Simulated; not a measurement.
# O2Rh2, CAM-B3LYP: a self-consistent calculation at fixed positions

Program: an electronic-structure code (development build), plane waves with its own PAW datasets. The cell is a known structure type with other elements put in, at an estimated volume. It was generated, and needn't be a real material.

## Input

Lengths are in Å, energies in eV and positions fractional. Keys for the starting density, mixing and convergence are left out.

```yaml
crystal:
  lattice:
    - [1.456038, 2.52193, 0.0]
    - [-1.456038, 2.52193, 0.0]
    - [0.0, 0.0, 4.411995]
  atoms:
    - { symbol: O, position: [0.3333, 0.3334, 0.25] }
    - { symbol: O, position: [0.6666, 0.6667, 0.75] }
    - { symbol: Rh, position: [0.0, 0.0, 0.0] }
    - { symbol: Rh, position: [0.0, 0.0, 0.5] }
kpoints:
  mp_grid: { grid: [4, 4, 2], shift: [0, 0, 0] }
magnetization:
  spin_polarized: false
scf:
  occupations: { method: gaussian, width: 0.2441 }
hamiltonian:
  pseudopotentials: { kind: paw }
  xc: cam_b3lyp
basis:
  ecutwfc: 420
```

## Result

The hybrid ran on the mesh above. Its free energy and density were then corrected to a 7×7×4 mesh, by adding the change that a BLYP run showed between the two meshes.

- Free energy: -13964.8310 eV per cell, -3491.2077 eV per atom (its zero depends on the PAW datasets)
- Valence electrons: 46
- k-points at the start of the run: 14
- Spin: not polarised

Electrons near each atom are the smooth valence density's integral over a sphere (radii in Å: O 0.95, Rh 1.40). The spheres may overlap, only waves up to 11 Å⁻¹ are summed, and the values aren't ionic charges.

| Atom | Electrons |
|---|---|
| O 1 | 5.98 |
| O 2 | 5.98 |
| Rh 3 | 17.81 |
| Rh 4 | 17.81 |

Long-wave Fourier components of the smooth valence density, as its integral over the cell times exp(-iG·r), in electrons:

| h k l | d, Å | Re | Im |
|---|---|---|---|
| 0 1 0 | 2.522 | 14.4 | 0.00 |
| 1 0 0 | 2.522 | 14.4 | 0.00 |
| 1 1 0 | 2.522 | 14.4 | 0.00 |
| 0 0 2 | 2.206 | 8.79 | 0.00 |
| 0 1 1 | 2.189 | -5.86 | 0.00 |
| 0 1 -1 | 2.189 | 5.86 | 0.00 |
| 1 0 1 | 2.189 | -5.86 | 0.00 |
| 1 0 -1 | 2.189 | 5.86 | 0.00 |
| 1 1 1 | 2.189 | 5.83 | 0.00 |
| 1 1 -1 | 2.189 | -5.83 | 0.00 |
| 0 1 2 | 1.660 | 11.9 | 0.00 |
| 0 1 -2 | 1.660 | 11.9 | 0.00 |
| 1 0 2 | 1.660 | 11.9 | 0.00 |
| 1 0 -2 | 1.660 | 11.9 | 0.00 |

A later search on this cell and these settings reached a state 64 meV per atom lower, so the state above isn't the ground state.
